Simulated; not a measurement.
# BH3, r2SCAN: a self-consistent calculation at fixed positions

Program: an electronic-structure code (development build), plane waves with its own PAW datasets. The system is an isolated atom, molecule or cluster in a periodic box.

## Input

Lengths are in Å, energies in eV and positions fractional. Keys for the starting density, mixing and convergence are left out.

```yaml
crystal:
  lattice:
    - [13.363174, 0.0, 0.0]
    - [0.0, 13.44029, 0.0]
    - [0.0, 0.0, 13.19585]
  atoms:
    - { symbol: B, position: [0.49120143, 0.505836565, 0.498011216] }
    - { symbol: H, position: [0.485973317, 0.436741553, 0.555168259] }
    - { symbol: H, position: [0.560738109, 0.504302755, 0.444831741] }
    - { symbol: H, position: [0.439261891, 0.563258447, 0.503965433] }
kpoints:
  mp_grid: { grid: [1, 1, 1], shift: [0.0, 0.0, 0.0] }
magnetization:
  spin_polarized: false
scf:
  occupations: { method: fermi_dirac }
  lower_state_search: "off"
hamiltonian:
  pseudopotentials: { kind: paw }
  xc: r2scan
basis:
  ecutwfc: 500
```

## Result

- Free energy: -203.0683 eV per cell, -50.7671 eV per atom (its zero depends on the PAW datasets)
- Energy extrapolated to zero smearing: -203.0683 eV per cell
- Valence electrons: 6
- k-points at the start of the run: 1
- Spin: not polarised

Electrons near each atom are the smooth valence density's integral over a sphere (radii in Å: B 1.15, H 0.66). The spheres may overlap, only waves up to 11 Å⁻¹ are summed, and the values aren't ionic charges.

| Atom | Electrons |
|---|---|
| B 1 | 3.33 |
| H 2 | 0.80 |
| H 3 | 0.82 |
| H 4 | 0.94 |

Long-wave Fourier components of the smooth valence density, as its integral over the cell times exp(-iG·r), in electrons:

| h k l | d, Å | Re | Im |
|---|---|---|---|
| 0 1 0 | 13.440 | -5.66 | 0.12 |
| 1 0 0 | 13.363 | -5.67 | -0.23 |
| 0 0 1 | 13.196 | -5.70 | 0.00 |
| 1 1 0 | 9.476 | 5.46 | 0.10 |
| 1 -1 0 | 9.476 | 5.22 | 0.28 |
| 0 1 1 | 9.416 | 5.53 | -0.11 |
| 0 1 -1 | 9.416 | 5.21 | -0.17 |
| 1 0 1 | 9.389 | 5.58 | 0.23 |
| 1 0 -1 | 9.389 | 5.19 | 0.26 |
| 1 1 1 | 7.697 | -5.54 | -0.11 |
| 1 1 -1 | 7.697 | -4.85 | -0.08 |
| 1 -1 1 | 7.697 | -4.98 | -0.31 |
| 1 -1 -1 | 7.697 | -4.92 | -0.30 |
| 0 2 0 | 6.720 | 4.73 | -0.22 |

This state isn't known to be the ground state.
